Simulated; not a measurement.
# TbO2, PBE +U with spin-orbit coupling: a self-consistent calculation at fixed positions

Program: an electronic-structure code (development build), plane waves with its own PAW datasets. The cell is a known structure type with other elements put in, at an estimated volume. It was generated, and needn't be a real material.

## Input

Lengths are in Å, energies in eV and positions fractional. Keys for the starting density, mixing and convergence are left out.

```yaml
crystal:
  lattice:
    - [0.0, 2.56283867, 2.56283867]
    - [2.56283867, 0.0, 2.56283867]
    - [2.56283867, 2.56283867, 0.0]
  atoms:
    - { symbol: Tb, position: [0.0, 0.0, 0.0] }
    - { symbol: O, position: [0.25, 0.25, 0.25] }
    - { symbol: O, position: [0.75, 0.75, 0.75] }
kpoints:
  mp_grid: { grid: [6, 6, 6], shift: [0.0, 0.0, 0.0] }
magnetization:
  noncollinear: true
  spin_orbit: true
scf:
  occupations: { method: fermi_dirac, width: 0.0316 }
hamiltonian:
  pseudopotentials: { kind: paw_fr }
  xc: pbe
  hubbard:
    projectors: all-electron-ortho-atomic
    sites: [{ species: Tb, l: f, u_eff: 5.92 }]
basis:
  ecutwfc: 420
```

## Result

- Free energy: -11086.2141 eV per cell, -3695.4047 eV per atom (its zero depends on the PAW datasets)
- Energy extrapolated to zero smearing: -11086.2065 eV per cell
- Valence electrons: 31
- k-points at the start of the run: 112 (the crystal's symmetry wasn't imposed)
- Spin: spinor wavefunctions, with every site's spin moment under 0.01 μB

Electrons near each atom are the smooth valence density's integral over a sphere (radii in Å: Tb 1.40, O 0.95). The spheres may overlap, only waves up to 11 Å⁻¹ are summed, and the values aren't ionic charges.

| Atom | Electrons |
|---|---|
| Tb 1 | 17.25 |
| O 2 | 5.71 |
| O 3 | 5.71 |

Eigenvalues of the Hubbard occupation matrices (spin and orbital together):

- Tb 1 4f: 0.02 0.02 0.02 0.02 0.05 0.05 0.97 0.97 0.99 0.99 0.99 0.99 1.00 1.00

Long-wave Fourier components of the smooth valence density, as its integral over the cell times exp(-iG·r), in electrons:

| h k l | d, Å | Re | Im |
|---|---|---|---|
| 0 0 1 | 2.959 | 11.5 | 0.00 |
| 0 1 0 | 2.959 | 11.5 | 0.00 |
| 1 0 0 | 2.959 | 11.5 | 0.00 |
| 1 1 1 | 2.959 | 11.5 | 0.00 |
| 0 1 1 | 2.563 | 2.06 | 0.00 |
| 1 0 1 | 2.563 | 2.06 | 0.00 |
| 1 1 0 | 2.563 | 2.06 | 0.00 |
| 1 2 1 | 1.812 | 11.8 | 0.00 |
| 2 1 1 | 1.812 | 11.8 | 0.00 |
| 0 1 -1 | 1.812 | 11.8 | 0.00 |
| 1 0 -1 | 1.812 | 11.8 | 0.00 |
| 1 1 2 | 1.812 | 11.8 | 0.00 |
| 1 -1 0 | 1.812 | 11.8 | 0.00 |
| 0 1 2 | 1.545 | 4.86 | 0.00 |

A later search on this cell and these settings reached a state 1809 meV per atom lower, so the state above isn't the ground state. An open f shell has many self-consistent states, and a run often ends in a higher one.
